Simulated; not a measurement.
# Si2Au4Mg2Se8, a composed functional: a self-consistent calculation at fixed positions

Program: an electronic-structure code (development build), plane waves with its own PAW datasets. The cell is a known structure type with other elements put in, at an estimated volume. It was generated, and needn't be a real material.

## Input

Lengths are in Å, energies in eV and positions fractional. Keys for the starting density, mixing and convergence are left out.

```yaml
crystal:
  lattice:
    - [8.232561, 0.0, 0.0]
    - [0.0, 7.035926, 0.0]
    - [0.0, 0.0, 6.735732]
  atoms:
    - { symbol: Si, position: [0.0, 0.3233, 0.0018] }
    - { symbol: Si, position: [0.5, 0.6767, 0.5018] }
    - { symbol: Au, position: [0.25326, 0.17867, 0.4933] }
    - { symbol: Au, position: [0.24674, 0.82133, 0.9933] }
    - { symbol: Au, position: [0.74674, 0.17867, 0.4933] }
    - { symbol: Au, position: [0.75326, 0.82133, 0.9933] }
    - { symbol: Mg, position: [0.0, 0.6538, 0.505] }
    - { symbol: Mg, position: [0.5, 0.3462, 0.005] }
    - { symbol: Se, position: [0.23096, 0.16073, 0.12308] }
    - { symbol: Se, position: [0.26904, 0.83927, 0.62308] }
    - { symbol: Se, position: [0.76904, 0.16073, 0.12308] }
    - { symbol: Se, position: [0.73096, 0.83927, 0.62308] }
    - { symbol: Se, position: [0.0, 0.30609, 0.65144] }
    - { symbol: Se, position: [0.5, 0.69391, 0.15144] }
    - { symbol: Se, position: [0.0, 0.64227, 0.1092] }
    - { symbol: Se, position: [0.5, 0.35773, 0.6092] }
kpoints:
  mp_grid: { grid: [3, 3, 3], shift: [0.0, 0.5, 0.5] }
magnetization:
  spin_polarized: false
scf:
  occupations: { method: gaussian, width: 0.0134 }
  lower_state_search: "off"
hamiltonian:
  pseudopotentials: { kind: paw }
  xc: { exchange: r2scan, correlation: pbesol }
basis:
  ecutwfc: 500
```

## Result

- Free energy: -101728.5739 eV per cell, -6358.0359 eV per atom (its zero depends on the PAW datasets)
- Energy extrapolated to zero smearing: -101728.5739 eV per cell
- Valence electrons: 232
- k-points at the start of the run: 8
- Spin: not polarised

Electrons near each atom are the smooth valence density's integral over a sphere (radii in Å: Si 1.40, Au 1.40, Mg 1.40, Se 1.40). The spheres may overlap, only waves up to 11 Å⁻¹ are summed, and the values aren't ionic charges.

| Atom | Electrons |
|---|---|
| Si 1 | 3.37 |
| Si 2 | 3.37 |
| Au 3 | 17.99 |
| Au 4 | 17.99 |
| Au 5 | 17.99 |
| Au 6 | 17.99 |
| Mg 7 | 8.80 |
| Mg 8 | 8.80 |
| Se 9 | 15.25 |
| Se 10 | 15.25 |
| Se 11 | 15.25 |
| Se 12 | 15.25 |
| Se 13 | 15.29 |
| Se 14 | 15.29 |
| Se 15 | 15.27 |
| Se 16 | 15.27 |

Long-wave Fourier components of the smooth valence density, as its integral over the cell times exp(-iG·r), in electrons:

| h k l | d, Å | Re | Im |
|---|---|---|---|
| 0 1 0 | 7.036 | 19.6 | 0.00 |
| 1 1 0 | 5.349 | 0.00 | 0.60 |
| 1 -1 0 | 5.349 | 0.00 | -0.60 |
| 1 0 1 | 5.213 | -0.59 | 0.92 |
| 1 0 -1 | 5.213 | -0.59 | -0.92 |
| 0 1 1 | 4.865 | -0.74 | 36.8 |
| 0 1 -1 | 4.865 | 0.74 | 36.8 |
| 1 1 1 | 4.189 | 2.91 | 0.42 |
| 1 1 -1 | 4.189 | 2.91 | -0.42 |
| 1 -1 1 | 4.189 | 2.91 | 0.42 |
| 1 -1 -1 | 4.189 | 2.91 | -0.42 |
| 2 0 0 | 4.116 | -37.4 | 0.00 |
| 2 1 0 | 3.553 | -81.1 | 0.00 |
| 2 -1 0 | 3.553 | -81.1 | 0.00 |

This state isn't known to be the ground state.
